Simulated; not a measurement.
# F2Co2O4, PBE with spin-orbit coupling: a self-consistent calculation at fixed positions

Program: an electronic-structure code (development build), plane waves with its own PAW datasets. The cell is a known structure type with other elements put in, at an estimated volume. It was generated, and needn't be a real material.

## Input

Lengths are in Å, energies in eV and positions fractional. Keys for the starting density, mixing and convergence are left out.

```yaml
crystal:
  lattice:
    - [1.412538, 2.446585, 0.0]
    - [-1.412538, 2.446585, 0.0]
    - [0.0, -3.262114, 9.401268]
  atoms:
    - { symbol: F, position: [0.0, 0.0, 0.0] }
    - { symbol: F, position: [0.0, 0.0, 0.5] }
    - { symbol: Co, position: [0.5, 0.5, 0.25], spin: 3, spin_axis: [0.0, -0.32781, 0.94474] }
    - { symbol: Co, position: [0.5, 0.5, 0.75], spin: 3, spin_axis: [0.0, -0.32781, 0.94474] }
    - { symbol: O, position: [0.2397, 0.2397, 0.35955] }
    - { symbol: O, position: [0.2397, 0.2397, 0.85955] }
    - { symbol: O, position: [0.7603, 0.7603, 0.14045] }
    - { symbol: O, position: [0.7603, 0.7603, 0.64045] }
kpoints:
  mp_grid: { grid: [7, 7, 2], shift: [0.5, 0.5, 0.0] }
magnetization:
  noncollinear: true
  spin_orbit: true
scf:
  occupations: { method: fermi_dirac }
hamiltonian:
  pseudopotentials: { kind: paw_fr }
  xc: pbe
basis:
  ecutwfc: 420
```

## Result

- Free energy: -14124.8870 eV per cell, -1765.6109 eV per atom (its zero depends on the PAW datasets)
- Energy extrapolated to zero smearing: -14124.7626 eV per cell
- Valence electrons: 72
- k-points at the start of the run: 32
- Spin: spinor wavefunctions
- Total spin moment of the cell: about (0.0, -3.2, 0.2) μB

Electrons near each atom are the smooth valence density's integral over a sphere (radii in Å: F 0.96, Co 1.39, O 0.95). The spheres may overlap, only waves up to 11 Å⁻¹ are summed, and the values aren't ionic charges. The spin moments are the program's own, under a smooth weight round each atom that overlaps its neighbours', so an atom can show some of a neighbour's spin and they needn't add up to the total.

| Atom | Electrons | Spin moment (x, y, z), μB |
|---|---|---|
| F 1 | 6.50 | 0.00, -0.42, 0.03 |
| F 2 | 6.50 | 0.00, -0.42, 0.03 |
| Co 3 | 17.66 | 0.00, -0.70, 0.05 |
| Co 4 | 17.66 | 0.00, -0.70, 0.05 |
| O 5 | 5.53 | 0.00, -0.36, 0.03 |
| O 6 | 5.53 | 0.00, -0.36, 0.03 |
| O 7 | 5.53 | 0.00, -0.36, 0.03 |
| O 8 | 5.53 | 0.00, -0.36, 0.03 |

Long-wave Fourier components of the smooth valence density, as its integral over the cell times exp(-iG·r), in electrons:

| h k l | d, Å | Re | Im |
|---|---|---|---|
| 0 0 2 | 4.701 | -20.7 | 0.00 |
| 0 1 0 | 2.411 | -11.6 | 0.00 |
| 1 0 0 | 2.411 | -11.6 | 0.00 |
| 1 1 -2 | 2.411 | -11.6 | 0.00 |
| 0 0 4 | 2.350 | 17.7 | 0.00 |
| 0 1 -2 | 2.311 | 16.5 | 0.00 |
| 1 0 -2 | 2.311 | 16.5 | 0.00 |
| 1 1 0 | 2.311 | 16.5 | 0.00 |
| 0 1 2 | 2.010 | 38.5 | 0.00 |
| 1 0 2 | 2.010 | 38.5 | 0.00 |
| 1 1 -4 | 2.010 | 38.5 | 0.00 |
| 0 1 -4 | 1.848 | -7.17 | 0.00 |
| 1 0 -4 | 1.848 | -7.17 | 0.00 |
| 1 1 2 | 1.848 | -7.17 | 0.00 |

This state isn't known to be the ground state.
